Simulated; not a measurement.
# Mg2C2O6, a composed functional: a self-consistent calculation at fixed positions

Program: an electronic-structure code (development build), plane waves with its own PAW datasets. The cell matches entry 2101057 of the Crystallography Open Database, at 1.012 times its volume per atom.

## Input

Lengths are in Å, energies in eV and positions fractional. Keys for the starting density, mixing and convergence are left out.

```yaml
crystal:
  lattice:
    - [2.32637631, 1.34313474, 5.02684999]
    - [-2.32637631, 1.34313474, 5.02684999]
    - [0.0, -2.68626948, 5.02684999]
  atoms:
    - { symbol: Mg, position: [0.0, 0.0, 0.0] }
    - { symbol: Mg, position: [0.5, 0.5, 0.5] }
    - { symbol: C, position: [0.25, 0.25, 0.25] }
    - { symbol: C, position: [0.75, 0.75, 0.75] }
    - { symbol: O, position: [0.5274, 0.9726, 0.25] }
    - { symbol: O, position: [0.25, 0.5274, 0.9726] }
    - { symbol: O, position: [0.9726, 0.25, 0.5274] }
    - { symbol: O, position: [0.4726, 0.0274, 0.75] }
    - { symbol: O, position: [0.75, 0.4726, 0.0274] }
    - { symbol: O, position: [0.0274, 0.75, 0.4726] }
kpoints:
  mp_grid: { grid: [5, 5, 5], shift: [0.5, 0.5, 0.5] }
magnetization:
  spin_polarized: false
scf:
  occupations: { method: fermi_dirac }
  lower_state_search: "off"
hamiltonian:
  pseudopotentials: { kind: paw }
  xc: { exchange: slater, correlation: lda }
basis:
  ecutwfc: 420
```

## Result

- Free energy: -7626.8313 eV per cell, -762.6831 eV per atom (its zero depends on the PAW datasets)
- Energy extrapolated to zero smearing: -7626.8313 eV per cell
- Valence electrons: 64
- k-points at the start of the run: 19
- Spin: not polarised

Electrons near each atom are the smooth valence density's integral over a sphere (radii in Å: Mg 1.40, C 1.06, O 0.95). The spheres may overlap, only waves up to 11 Å⁻¹ are summed, and the values aren't ionic charges.

| Atom | Electrons |
|---|---|
| Mg 1 | 9.47 |
| Mg 2 | 9.47 |
| C 3 | 5.90 |
| C 4 | 5.90 |
| O 5 | 5.97 |
| O 6 | 5.97 |
| O 7 | 5.97 |
| O 8 | 5.97 |
| O 9 | 5.97 |
| O 10 | 5.97 |

Long-wave Fourier components of the smooth valence density, as its integral over the cell times exp(-iG·r), in electrons:

| h k l | d, Å | Re | Im |
|---|---|---|---|
| 0 1 1 | 3.554 | 4.07 | 0.00 |
| 1 0 1 | 3.554 | 4.07 | 0.00 |
| 1 1 0 | 3.554 | 4.07 | 0.00 |
| 1 1 2 | 2.753 | 22.7 | 0.00 |
| 1 2 1 | 2.753 | 22.7 | 0.00 |
| 2 1 1 | 2.753 | 22.7 | 0.00 |
| 2 2 2 | 2.513 | -13.7 | 0.00 |
| 1 0 -1 | 2.326 | 6.04 | 0.00 |
| 1 -1 0 | 2.326 | 6.04 | 0.00 |
| 0 1 -1 | 2.326 | 6.04 | 0.00 |
| 0 1 2 | 2.111 | -15.0 | 0.00 |
| 1 0 2 | 2.111 | 15.0 | 0.00 |
| 0 2 1 | 2.111 | 15.0 | 0.00 |
| 2 0 1 | 2.111 | -15.0 | 0.00 |

This state isn't known to be the ground state.
